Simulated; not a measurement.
# K2InNaF6, a composed functional: a self-consistent calculation at fixed positions

Program: an electronic-structure code (development build), plane waves with its own PAW datasets. The cell is a known structure type with other elements put in, at an estimated volume. It was generated, and needn't be a real material.

## Input

Lengths are in Å, energies in eV and positions fractional. Keys for the starting density, mixing and convergence are left out.

```yaml
crystal:
  lattice:
    - [0.0, 4.332607, 4.332607]
    - [4.332607, 0.0, 4.332607]
    - [4.332607, 4.332607, 0.0]
  atoms:
    - { symbol: K, position: [0.25, 0.25, 0.25] }
    - { symbol: K, position: [0.75, 0.75, 0.75] }
    - { symbol: In, position: [0.0, 0.0, 0.0] }
    - { symbol: Na, position: [0.5, 0.5, 0.5] }
    - { symbol: F, position: [0.771, 0.229, 0.229] }
    - { symbol: F, position: [0.229, 0.771, 0.229] }
    - { symbol: F, position: [0.229, 0.771, 0.771] }
    - { symbol: F, position: [0.771, 0.229, 0.771] }
    - { symbol: F, position: [0.229, 0.229, 0.771] }
    - { symbol: F, position: [0.771, 0.771, 0.229] }
kpoints:
  mp_grid: { grid: [2, 2, 2], shift: [0, 0, 0] }
magnetization:
  spin_polarized: false
scf:
  occupations: { method: gaussian, width: 0.0502 }
hamiltonian:
  pseudopotentials: { kind: paw }
  xc: { exchange: pbe, correlation: pbe, exx: { coeff: 0.106 } }
basis:
  ecutwfc: 420
```

## Result

The hybrid ran on the mesh above. Its free energy and density were then corrected to a 4×4×4 mesh, by adding the change that a PBE run showed between the two meshes.

- Free energy: -15022.2934 eV per cell, -1502.2293 eV per atom (its zero depends on the PAW datasets)
- Valence electrons: 82
- k-points at the start of the run: 3
- Spin: not polarised

Electrons near each atom are the smooth valence density's integral over a sphere (radii in Å: K 1.40, In 1.40, Na 1.40, F 0.96). The spheres may overlap, only waves up to 11 Å⁻¹ are summed, and the values aren't ionic charges.

| Atom | Electrons |
|---|---|
| K 1 | 7.78 |
| K 2 | 7.78 |
| In 3 | 12.29 |
| Na 4 | 8.33 |
| F 5 | 6.76 |
| F 6 | 6.76 |
| F 7 | 6.76 |
| F 8 | 6.76 |
| F 9 | 6.76 |
| F 10 | 6.76 |

Long-wave Fourier components of the smooth valence density, as its integral over the cell times exp(-iG·r), in electrons:

| h k l | d, Å | Re | Im |
|---|---|---|---|
| 0 0 1 | 5.003 | 7.52 | 0.00 |
| 0 1 0 | 5.003 | 7.52 | 0.00 |
| 1 0 0 | 5.003 | 7.52 | 0.00 |
| 1 1 1 | 5.003 | 7.52 | 0.00 |
| 0 1 1 | 4.333 | 17.2 | 0.00 |
| 1 0 1 | 4.333 | 17.2 | 0.00 |
| 1 1 0 | 4.333 | 17.2 | 0.00 |
| 0 1 -1 | 3.064 | 14.2 | 0.00 |
| 1 0 -1 | 3.064 | 14.2 | 0.00 |
| 1 1 2 | 3.064 | 14.2 | 0.00 |
| 1 2 1 | 3.064 | 14.2 | 0.00 |
| 1 -1 0 | 3.064 | 14.2 | 0.00 |
| 2 1 1 | 3.064 | 14.2 | 0.00 |
| 0 1 2 | 2.613 | -0.86 | 0.00 |

This state isn't known to be the ground state.
